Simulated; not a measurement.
# Tm4Pb2Pd4, r2SCAN: a self-consistent calculation at fixed positions

Program: an electronic-structure code (development build), plane waves with its own PAW datasets. The cell is a slab in vacuum. It was generated, and needn't be a real material.

## Input

Lengths are in Å, energies in eV and positions fractional. Keys for the starting density, mixing and convergence are left out.

```yaml
crystal:
  lattice:
    - [10.842832, 0.0, 0.0]
    - [-0.047501, 3.566605, 0.0]
    - [0.0, 0.0, 15.694959]
  atoms:
    - { symbol: Tm, position: [0.813454, 0.520969, 0.099708] }
    - { symbol: Tm, position: [0.649586, 0.427055, 0.321585] }
    - { symbol: Tm, position: [0.475418, 0.487854, 0.094201] }
    - { symbol: Tm, position: [0.156332, 0.510165, 0.222769] }
    - { symbol: Pb, position: [0.40107, 0.994437, 0.270085] }
    - { symbol: Pb, position: [0.897561, 0.001858, 0.289798] }
    - { symbol: Pd, position: [0.019543, 0.979919, 0.098878] }
    - { symbol: Pd, position: [0.655285, 0.995252, 0.194697] }
    - { symbol: Pd, position: [0.292828, 0.000588, 0.120842] }
    - { symbol: Pd, position: [0.634012, 0.968572, 0.006847] }
kpoints:
  mp_grid: { grid: [2, 5, 1], shift: [0.5, 0.0, 0.0] }
magnetization:
  spin_polarized: false
scf:
  occupations: { method: gaussian, width: 0.0117 }
hamiltonian:
  pseudopotentials: { kind: paw }
  xc: r2scan
basis:
  ecutwfc: 500
```

## Result

- Free energy: -103473.8096 eV per cell, -10347.3810 eV per atom (its zero depends on the PAW datasets)
- Energy extrapolated to zero smearing: -103473.8027 eV per cell
- Valence electrons: 192
- k-points at the start of the run: 5
- Spin: not polarised

Electrons near each atom are the smooth valence density's integral over a sphere (radii in Å: Tm 1.40, Pb 1.40, Pd 1.40). The spheres may overlap, only waves up to 11 Å⁻¹ are summed, and the values aren't ionic charges.

| Atom | Electrons |
|---|---|
| Tm 1 | 20.89 |
| Tm 2 | 21.00 |
| Tm 3 | 20.97 |
| Tm 4 | 20.88 |
| Pb 5 | 12.17 |
| Pb 6 | 12.04 |
| Pd 7 | 17.21 |
| Pd 8 | 17.48 |
| Pd 9 | 17.45 |
| Pd 10 | 17.24 |

Long-wave Fourier components of the smooth valence density, as its integral over the cell times exp(-iG·r), in electrons:

| h k l | d, Å | Re | Im |
|---|---|---|---|
| 0 0 1 | 15.695 | 77.0 | -135 |
| 1 0 0 | 10.842 | -22.8 | 25.1 |
| 1 0 1 | 8.920 | 0.47 | 15.6 |
| 1 0 -1 | 8.920 | -18.0 | -4.13 |
| 0 0 2 | 7.848 | -31.9 | -66.4 |
| 1 0 2 | 6.357 | -19.3 | 7.05 |
| 1 0 -2 | 6.357 | 7.08 | 15.2 |
| 2 0 0 | 5.421 | -7.68 | -21.4 |
| 0 0 3 | 5.232 | -1.44 | -18.9 |
| 2 0 1 | 5.124 | -9.94 | 9.31 |
| 2 0 -1 | 5.124 | 16.7 | -10.1 |
| 1 0 3 | 4.712 | -8.67 | 32.8 |
| 1 0 -3 | 4.712 | -24.5 | 28.4 |
| 2 0 2 | 4.460 | 26.8 | 9.62 |

This state isn't known to be the ground state.
